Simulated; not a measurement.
# TeTh, a composed functional: a self-consistent calculation at fixed positions

Program: an electronic-structure code (development build), plane waves with its own PAW datasets. The cell is a known structure type with other elements put in, at an estimated volume, with no exact symmetry. It was generated, and needn't be a real material.

## Input

Lengths are in Å, energies in eV and positions fractional. Keys for the starting density, mixing and convergence are left out.

```yaml
crystal:
  lattice:
    - [-0.00264464, 3.1274486, 3.17395664]
    - [3.14892863, 0.04917079, 3.12214121]
    - [3.15938145, 3.08608598, 0.03871898]
  atoms:
    - { symbol: Te, position: [0.487887, 0.500338, 0.483158] }
    - { symbol: Th, position: [0.986412, 0.990011, 0.014718] }
kpoints:
  mp_grid: { grid: [5, 5, 5], shift: [0.5, 0.0, 0.0] }
magnetization:
  spin_polarized: false
scf:
  occupations: { method: cold, width: 0.0277 }
  lower_state_search: "off"
hamiltonian:
  pseudopotentials: { kind: paw }
  xc:
    exchange: { pbe: { weight: 1.0, kappa: 1.094, mu: 0.2653 } }
    correlation: lda
basis:
  ecutwfc: 420
```

## Result

- Free energy: -20529.6280 eV per cell, -10264.8140 eV per atom (its zero depends on the PAW datasets)
- Energy extrapolated to zero smearing: -20529.6281 eV per cell
- Valence electrons: 28
- k-points at the start of the run: 63
- Spin: not polarised

Electrons near each atom are the smooth valence density's integral over a sphere (radii in Å: Te 1.40, Th 1.40). The spheres may overlap, only waves up to 11 Å⁻¹ are summed, and the values aren't ionic charges.

| Atom | Electrons |
|---|---|
| Te 1 | 14.46 |
| Th 2 | 8.65 |

Long-wave Fourier components of the smooth valence density, as its integral over the cell times exp(-iG·r), in electrons:

| h k l | d, Å | Re | Im |
|---|---|---|---|
| 1 0 0 | 3.642 | -5.61 | -0.38 |
| 1 1 1 | 3.638 | -5.43 | -1.68 |
| 0 0 1 | 3.577 | -5.58 | -1.65 |
| 0 1 0 | 3.561 | -5.63 | 0.36 |
| 0 1 1 | 3.155 | 14.0 | 0.89 |
| 1 1 0 | 3.128 | 13.9 | 1.34 |
| 1 0 1 | 3.081 | 13.5 | 1.70 |
| 2 1 1 | 2.228 | 8.35 | 1.98 |
| 1 0 -1 | 2.226 | 8.58 | 0.09 |
| 1 2 1 | 2.217 | 8.44 | 1.41 |
| 1 1 2 | 2.207 | 8.19 | 1.86 |
| 1 -1 0 | 2.202 | 8.40 | 0.57 |
| 0 1 -1 | 2.164 | 8.13 | -0.48 |
| 1 -1 -1 | 1.903 | -4.71 | 0.23 |

This state isn't known to be the ground state.
